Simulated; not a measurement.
# Bi2Br8Li6, PBEsol: a self-consistent calculation at fixed positions

Program: an electronic-structure code (development build), plane waves with its own PAW datasets. The cell is a known structure type with other elements put in, then strained and with its atoms displaced. It was generated, and needn't be a real material.

## Input

Lengths are in Å, energies in eV and positions fractional. Keys for the starting density, mixing and convergence are left out.

```yaml
crystal:
  lattice:
    - [6.360488, 0.008449, 0.009362]
    - [0.009983, 7.476798, 0.013446]
    - [-2.04054, 0.008012, 6.041604]
  atoms:
    - { symbol: Bi, position: [0.98939, 0.146929, 0.251496] }
    - { symbol: Bi, position: [0.028978, 0.852687, 0.73648] }
    - { symbol: Br, position: [0.22574, 0.112469, 0.008544] }
    - { symbol: Br, position: [0.78042, 0.126555, 0.513139] }
    - { symbol: Br, position: [0.780511, 0.889827, 0.011115] }
    - { symbol: Br, position: [0.246807, 0.905889, 0.522089] }
    - { symbol: Br, position: [0.758761, 0.361642, 0.016911] }
    - { symbol: Br, position: [0.255179, 0.338745, 0.483151] }
    - { symbol: Br, position: [0.242036, 0.641641, 0.988355] }
    - { symbol: Br, position: [0.759065, 0.64719, 0.529025] }
    - { symbol: Li, position: [0.001993, 0.626998, 0.247463] }
    - { symbol: Li, position: [0.978417, 0.390139, 0.744067] }
    - { symbol: Li, position: [0.495572, 0.162725, 0.720942] }
    - { symbol: Li, position: [0.519775, 0.860875, 0.250579] }
    - { symbol: Li, position: [0.507386, 0.418039, 0.2592] }
    - { symbol: Li, position: [0.47996, 0.586325, 0.754181] }
kpoints:
  mp_grid: { grid: [3, 3, 3], shift: [0.5, 0.0, 0.5] }
magnetization:
  spin_polarized: false
scf:
  occupations: { method: fermi_dirac, width: 0.0212 }
  lower_state_search: "off"
hamiltonian:
  pseudopotentials: { kind: paw }
  xc: pbesol
basis:
  ecutwfc: 420
```

## Result

- Free energy: -47591.1526 eV per cell, -2974.4470 eV per atom (its zero depends on the PAW datasets)
- Energy extrapolated to zero smearing: -47591.1469 eV per cell
- Valence electrons: 104
- k-points at the start of the run: 14
- Spin: not polarised

Electrons near each atom are the smooth valence density's integral over a sphere (radii in Å: Bi 1.40, Br 1.40, Li 1.40). The spheres may overlap, only waves up to 11 Å⁻¹ are summed, and the values aren't ionic charges.

| Atom | Electrons |
|---|---|
| Bi 1 | 13.58 |
| Bi 2 | 13.61 |
| Br 3 | 6.35 |
| Br 4 | 6.39 |
| Br 5 | 6.32 |
| Br 6 | 6.53 |
| Br 7 | 6.40 |
| Br 8 | 6.43 |
| Br 9 | 6.41 |
| Br 10 | 6.38 |
| Li 11 | 2.69 |
| Li 12 | 2.80 |
| Li 13 | 3.05 |
| Li 14 | 2.75 |
| Li 15 | 2.79 |
| Li 16 | 2.78 |

Long-wave Fourier components of the smooth valence density, as its integral over the cell times exp(-iG·r), in electrons:

| h k l | d, Å | Re | Im |
|---|---|---|---|
| 0 1 0 | 7.477 | 14.6 | -1.18 |
| 0 0 1 | 6.045 | -1.65 | 0.74 |
| 1 0 0 | 6.029 | 23.4 | -1.23 |
| 1 0 -1 | 5.171 | -2.60 | 0.37 |
| 0 1 1 | 4.709 | -16.6 | 0.71 |
| 1 1 0 | 4.702 | 14.8 | -1.64 |
| 0 1 -1 | 4.692 | 13.8 | 1.21 |
| 1 -1 0 | 4.685 | 11.2 | -1.89 |
| 1 1 -1 | 4.253 | 15.3 | -1.58 |
| 1 -1 -1 | 4.253 | -20.1 | 3.73 |
| 0 2 0 | 3.738 | -5.70 | -0.43 |
| 1 0 1 | 3.717 | 2.95 | 0.04 |
| 1 1 1 | 3.335 | -8.74 | 1.71 |
| 1 -1 1 | 3.323 | 12.2 | -0.37 |

This state isn't known to be the ground state.
